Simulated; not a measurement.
# N2C2SOH8, r2SCAN: a self-consistent calculation at fixed positions

Program: an electronic-structure code (development build), plane waves with its own PAW datasets. The system is an isolated atom, molecule or cluster in a periodic box.

## Input

Lengths are in Å, energies in eV and positions fractional. Keys for the starting density, mixing and convergence are left out.

```yaml
crystal:
  lattice:
    - [10.688357, 0.0, 0.0]
    - [0.0, 11.198941, 0.0]
    - [0.0, 0.0, 11.640519]
  atoms:
    - { symbol: "N", position: [0.449277816, 0.652758236, 0.523945795] }
    - { symbol: C, position: [0.430857394, 0.56105183, 0.444902578] }
    - { symbol: C, position: [0.518815115, 0.46351628, 0.472429773] }
    - { symbol: S, position: [0.483121879, 0.380944274, 0.60028369] }
    - { symbol: O, position: [0.575393816, 0.464399926, 0.69278733] }
    - { symbol: "N", position: [0.514953897, 0.374816548, 0.358255094] }
    - { symbol: H, position: [0.445971163, 0.628298854, 0.596723616] }
    - { symbol: H, position: [0.541771563, 0.680673814, 0.508233835] }
    - { symbol: H, position: [0.334580411, 0.532345562, 0.465098586] }
    - { symbol: H, position: [0.432558495, 0.590219637, 0.36505664] }
    - { symbol: H, position: [0.618582711, 0.493459477, 0.476268877] }
    - { symbol: H, position: [0.665419589, 0.468269838, 0.649171723] }
    - { symbol: H, position: [0.534986727, 0.423291241, 0.30721267] }
    - { symbol: H, position: [0.594851707, 0.319326186, 0.378200362] }
kpoints:
  mp_grid: { grid: [1, 1, 1], shift: [0.0, 0.0, 0.0] }
magnetization:
  spin_polarized: false
scf:
  occupations: { method: fixed }
  lower_state_search: "off"
hamiltonian:
  pseudopotentials: { kind: paw }
  xc: r2scan
basis:
  ecutwfc: 500
```

## Result

- Free energy: -2871.6187 eV per cell, -205.1156 eV per atom (its zero depends on the PAW datasets)
- Valence electrons: 38
- k-points at the start of the run: 1
- Spin: not polarised

Electrons near each atom are the smooth valence density's integral over a sphere (radii in Å: N 1.02, C 1.06, S 1.32, O 0.95, H 0.66). The spheres may overlap, only waves up to 11 Å⁻¹ are summed, and the values aren't ionic charges.

| Atom | Electrons |
|---|---|
| N 1 | 5.70 |
| C 2 | 5.09 |
| C 3 | 4.44 |
| S 4 | 5.75 |
| O 5 | 5.74 |
| N 6 | 5.42 |
| H 7 | 1.25 |
| H 8 | 0.92 |
| H 9 | 0.87 |
| H 10 | 1.03 |
| H 11 | 0.86 |
| H 12 | 0.79 |
| H 13 | 1.40 |
| H 14 | 0.86 |

Long-wave Fourier components of the smooth valence density, as its integral over the cell times exp(-iG·r), in electrons:

| h k l | d, Å | Re | Im |
|---|---|---|---|
| 0 0 1 | 11.640 | -27.8 | 2.59 |
| 0 1 0 | 11.199 | -29.2 | -3.36 |
| 1 0 0 | 10.688 | -33.7 | 0.46 |
| 0 1 1 | 8.070 | 20.4 | -2.63 |
| 0 1 -1 | 8.070 | 21.3 | 2.88 |
| 1 0 1 | 7.873 | 22.3 | -0.37 |
| 1 0 -1 | 7.873 | 27.0 | 3.43 |
| 1 1 0 | 7.732 | 29.2 | 2.23 |
| 1 -1 0 | 7.732 | 22.2 | -4.27 |
| 1 1 1 | 6.441 | -17.8 | 0.72 |
| 1 1 -1 | 6.441 | -24.3 | -3.02 |
| 1 -1 1 | 6.441 | -13.7 | 1.75 |
| 1 -1 -1 | 6.441 | -17.7 | -2.84 |
| 0 0 2 | 5.820 | 8.33 | -0.38 |

This state isn't known to be the ground state.
